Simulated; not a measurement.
# Ge3Pd3Os3, a composed functional: a self-consistent calculation at fixed positions

Program: an electronic-structure code (development build), plane waves with its own PAW datasets. The cell is a known structure type with other elements put in, at an estimated volume. It was generated, and needn't be a real material.

## Input

Lengths are in Å, energies in eV and positions fractional. Keys for the starting density, mixing and convergence are left out.

```yaml
crystal:
  lattice:
    - [3.289655, 5.697848, 0.0]
    - [-3.289655, 5.697848, 0.0]
    - [0.0, 0.0, 3.54484]
  atoms:
    - { symbol: Ge, position: [0.3333, 0.3334, 0.0] }
    - { symbol: Ge, position: [0.6667, 0.6666, 0.0] }
    - { symbol: Ge, position: [0.0, 0.0, 0.5] }
    - { symbol: Pd, position: [0.2589, 0.7411, 0.0] }
    - { symbol: Pd, position: [0.7411, 0.0, 0.0] }
    - { symbol: Pd, position: [0.0, 0.2589, 0.0] }
    - { symbol: Os, position: [0.5914, 0.4086, 0.5] }
    - { symbol: Os, position: [0.4086, 0.0, 0.5] }
    - { symbol: Os, position: [0.0, 0.5914, 0.5] }
kpoints:
  mp_grid: { grid: [3, 3, 5], shift: [0.0, 0.0, 0.0] }
magnetization:
  spin_polarized: false
scf:
  occupations: { method: fermi_dirac }
  lower_state_search: "off"
hamiltonian:
  pseudopotentials: { kind: paw }
  xc: { exchange: r2scan, correlation: pbe }
basis:
  ecutwfc: 500
```

## Result

- Free energy: -68047.0353 eV per cell, -7560.7817 eV per atom (its zero depends on the PAW datasets)
- Energy extrapolated to zero smearing: -68046.9152 eV per cell
- Valence electrons: 144
- k-points at the start of the run: 12
- Spin: not polarised

Electrons near each atom are the smooth valence density's integral over a sphere (radii in Å: Ge 1.40, Pd 1.40, Os 1.40). The spheres may overlap, only waves up to 11 Å⁻¹ are summed, and the values aren't ionic charges.

| Atom | Electrons |
|---|---|
| Ge 1 | 13.45 |
| Ge 2 | 13.45 |
| Ge 3 | 13.60 |
| Pd 4 | 17.71 |
| Pd 5 | 17.71 |
| Pd 6 | 17.71 |
| Os 7 | 14.74 |
| Os 8 | 14.74 |
| Os 9 | 14.74 |

Long-wave Fourier components of the smooth valence density, as its integral over the cell times exp(-iG·r), in electrons:

| h k l | d, Å | Re | Im |
|---|---|---|---|
| 0 1 0 | 5.698 | 4.86 | 0.00 |
| 1 0 0 | 5.698 | 4.87 | 0.00 |
| 1 1 0 | 5.698 | 4.87 | 0.00 |
| 0 0 1 | 3.545 | 18.0 | 0.00 |
| 1 -1 0 | 3.290 | 3.96 | 6.45 |
| 1 2 0 | 3.290 | 3.96 | 6.45 |
| 2 1 0 | 3.290 | 3.96 | -6.45 |
| 0 1 1 | 3.010 | -2.77 | 0.00 |
| 0 1 -1 | 3.010 | -2.77 | 0.00 |
| 1 0 1 | 3.010 | -2.76 | 0.00 |
| 1 0 -1 | 3.010 | -2.76 | 0.00 |
| 1 1 1 | 3.010 | -2.76 | 0.00 |
| 1 1 -1 | 3.010 | -2.76 | 0.00 |
| 0 2 0 | 2.849 | 4.61 | 0.00 |

This state isn't known to be the ground state.
